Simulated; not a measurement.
# Ga3Nd, PBE: a self-consistent calculation at fixed positions

Program: an electronic-structure code (development build), plane waves with its own PAW datasets. The cell is a known structure type with other elements put in, at an estimated volume. It was generated, and needn't be a real material.

## Input

Lengths are in Å, energies in eV and positions fractional. Keys for the starting density, mixing and convergence are left out.

```yaml
crystal:
  lattice:
    - [4.447713, 0.0, 0.0]
    - [0.0, 4.447713, 0.0]
    - [0.0, 0.0, 4.447713]
  atoms:
    - { symbol: Ga, position: [0.0, 0.5, 0.5] }
    - { symbol: Ga, position: [0.5, 0.0, 0.5] }
    - { symbol: Ga, position: [0.5, 0.5, 0.0] }
    - { symbol: Nd, position: [0.0, 0.0, 0.0] }
kpoints:
  mp_grid: { grid: [4, 4, 4], shift: [0.5, 0.5, 0.5] }
magnetization:
  spin_polarized: false
scf:
  occupations: { method: fermi_dirac }
  lower_state_search: "off"
hamiltonian:
  pseudopotentials: { kind: paw }
  xc: pbe
basis:
  ecutwfc: 420
```

## Result

- Free energy: -18680.5401 eV per cell, -4670.1350 eV per atom (its zero depends on the PAW datasets)
- Energy extrapolated to zero smearing: -18680.2751 eV per cell
- Valence electrons: 53
- k-points at the start of the run: 4
- Spin: not polarised

Electrons near each atom are the smooth valence density's integral over a sphere (radii in Å: Ga 1.40, Nd 1.40). The spheres may overlap, only waves up to 11 Å⁻¹ are summed, and the values aren't ionic charges.

| Atom | Electrons |
|---|---|
| Ga 1 | 11.92 |
| Ga 2 | 11.92 |
| Ga 3 | 11.92 |
| Nd 4 | 11.75 |

Long-wave Fourier components of the smooth valence density, as its integral over the cell times exp(-iG·r), in electrons:

| h k l | d, Å | Re | Im |
|---|---|---|---|
| 0 0 1 | 4.448 | -1.19 | 0.00 |
| 0 1 0 | 4.448 | -1.19 | 0.00 |
| 1 0 0 | 4.448 | -1.19 | 0.00 |
| 0 1 1 | 3.145 | -2.47 | 0.00 |
| 0 1 -1 | 3.145 | -2.47 | 0.00 |
| 1 0 1 | 3.145 | -2.47 | 0.00 |
| 1 0 -1 | 3.145 | -2.47 | 0.00 |
| 1 1 0 | 3.145 | -2.47 | 0.00 |
| 1 -1 0 | 3.145 | -2.47 | 0.00 |
| 1 1 1 | 2.568 | 29.9 | 0.00 |
| 1 1 -1 | 2.568 | 29.9 | 0.00 |
| 1 -1 1 | 2.568 | 29.9 | 0.00 |
| 1 -1 -1 | 2.568 | 29.9 | 0.00 |
| 0 0 2 | 2.224 | 26.5 | 0.00 |

This state isn't known to be the ground state.
